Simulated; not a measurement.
# Ca2Sn2O6, a composed functional: a self-consistent calculation at fixed positions

Program: an electronic-structure code (development build), plane waves with its own PAW datasets. The cell is a known structure type with other elements put in, at an estimated volume, with no exact symmetry. It was generated, and needn't be a real material.

## Input

Lengths are in Å, energies in eV and positions fractional. Keys for the starting density, mixing and convergence are left out.

```yaml
crystal:
  lattice:
    - [2.58915673, -1.81909627, -4.64346542]
    - [0.0087506, 3.02543705, -4.59866968]
    - [3.49775754, 1.77594866, 4.60256137]
  atoms:
    - { symbol: Ca, position: [0.368465, 0.40438, 0.111979] }
    - { symbol: Ca, position: [0.627983, 0.647692, 0.907061] }
    - { symbol: Sn, position: [0.139344, 0.150803, 0.446609] }
    - { symbol: Sn, position: [0.862862, 0.850434, 0.546115] }
    - { symbol: O, position: [0.538874, 0.968282, 0.697213] }
    - { symbol: O, position: [0.208491, 0.620642, 0.735112] }
    - { symbol: O, position: [0.940157, 0.215815, 0.694845] }
    - { symbol: O, position: [0.446847, 0.048156, 0.291145] }
    - { symbol: O, position: [0.7692, 0.427141, 0.277486] }
    - { symbol: O, position: [0.071647, 0.828374, 0.300118] }
kpoints:
  mp_grid: { grid: [4, 4, 4], shift: [0.5, 0.0, 0.5] }
magnetization:
  spin_polarized: false
scf:
  occupations: { method: cold, width: 0.0255 }
  lower_state_search: "off"
hamiltonian:
  pseudopotentials: { kind: paw }
  xc: { exchange: r2scan, correlation: pbesol }
basis:
  ecutwfc: 500
```

## Result

- Free energy: -19172.2964 eV per cell, -1917.2296 eV per atom (its zero depends on the PAW datasets)
- Energy extrapolated to zero smearing: -19172.2964 eV per cell
- Valence electrons: 84
- k-points at the start of the run: 32
- Spin: not polarised

Electrons near each atom are the smooth valence density's integral over a sphere (radii in Å: Ca 1.40, Sn 1.40, O 0.95). The spheres may overlap, only waves up to 11 Å⁻¹ are summed, and the values aren't ionic charges.

| Atom | Electrons |
|---|---|
| Ca 1 | 8.68 |
| Ca 2 | 8.57 |
| Sn 3 | 13.29 |
| Sn 4 | 12.78 |
| O 5 | 5.77 |
| O 6 | 5.82 |
| O 7 | 5.84 |
| O 8 | 5.76 |
| O 9 | 5.80 |
| O 10 | 5.99 |

Long-wave Fourier components of the smooth valence density, as its integral over the cell times exp(-iG·r), in electrons:

| h k l | d, Å | Re | Im |
|---|---|---|---|
| 0 0 1 | 5.108 | -16.9 | -1.30 |
| 1 0 0 | 4.625 | 4.97 | -0.93 |
| 1 1 -1 | 4.616 | 5.25 | 1.84 |
| 0 1 0 | 4.487 | 7.27 | 1.92 |
| 1 1 0 | 4.085 | -3.89 | -1.51 |
| 0 1 -1 | 4.059 | -12.1 | 1.29 |
| 1 0 -1 | 4.047 | -12.8 | -1.08 |
| 1 0 1 | 3.027 | -22.4 | 0.71 |
| 1 1 -2 | 3.007 | -22.5 | 0.66 |
| 0 1 1 | 2.945 | -25.3 | 2.18 |
| 2 1 -1 | 2.809 | 11.7 | -0.23 |
| 1 2 -1 | 2.751 | 16.4 | -0.61 |
| 1 -1 0 | 2.743 | 11.2 | -0.39 |
| 0 1 -2 | 2.596 | 4.64 | -0.12 |

This state isn't known to be the ground state.
